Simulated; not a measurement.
# Eu, PBE: a self-consistent calculation at fixed positions

Program: an electronic-structure code (development build), plane waves with its own PAW datasets. The cell matches entry 9008534 of the Crystallography Open Database, at 1.048 times its volume per atom.

## Input

Lengths are in Å, energies in eV and positions fractional. Keys for the starting density, mixing and convergence are left out.

```yaml
crystal:
  lattice:
    - [-2.311359, 2.311359, 2.311359]
    - [2.311359, -2.311359, 2.311359]
    - [2.311359, 2.311359, -2.311359]
  atoms:
    - { symbol: Eu, position: [0.0, 0.0, 0.0] }
kpoints:
  mp_grid: { grid: [6, 6, 6], shift: [0.0, 0.0, 0.0] }
magnetization:
  spin_polarized: false
scf:
  occupations: { method: fermi_dirac }
  lower_state_search: "off"
hamiltonian:
  pseudopotentials: { kind: paw }
  xc: pbe
basis:
  ecutwfc: 420
```

## Result

- Free energy: -8759.4816 eV per cell, -8759.4816 eV per atom (its zero depends on the PAW datasets)
- Energy extrapolated to zero smearing: -8759.0180 eV per cell
- Valence electrons: 17
- k-points at the start of the run: 16
- Spin: not polarised

Electrons near each atom are the smooth valence density's integral over a sphere (radii in Å: Eu 1.40). The spheres may overlap, only waves up to 11 Å⁻¹ are summed, and the values aren't ionic charges.

| Atom | Electrons |
|---|---|
| Eu 1 | 14.64 |

Long-wave Fourier components of the smooth valence density, as its integral over the cell times exp(-iG·r), in electrons:

| h k l | d, Å | Re | Im |
|---|---|---|---|
| 0 0 1 | 3.269 | 10.3 | 0.00 |
| 0 1 0 | 3.269 | 10.3 | 0.00 |
| 0 1 -1 | 3.269 | 10.3 | 0.00 |
| 1 0 0 | 3.269 | 10.3 | 0.00 |
| 1 0 -1 | 3.269 | 10.3 | 0.00 |
| 1 -1 0 | 3.269 | 10.3 | 0.00 |
| 1 1 -1 | 2.311 | 7.46 | 0.00 |
| 1 -1 1 | 2.311 | 7.46 | 0.00 |
| 1 -1 -1 | 2.311 | 7.46 | 0.00 |
| 0 1 1 | 1.887 | 5.44 | 0.00 |
| 0 1 -2 | 1.887 | 5.44 | 0.00 |
| 1 0 1 | 1.887 | 5.44 | 0.00 |
| 1 0 -2 | 1.887 | 5.44 | 0.00 |
| 1 -2 0 | 1.887 | 5.44 | 0.00 |

This state isn't known to be the ground state.
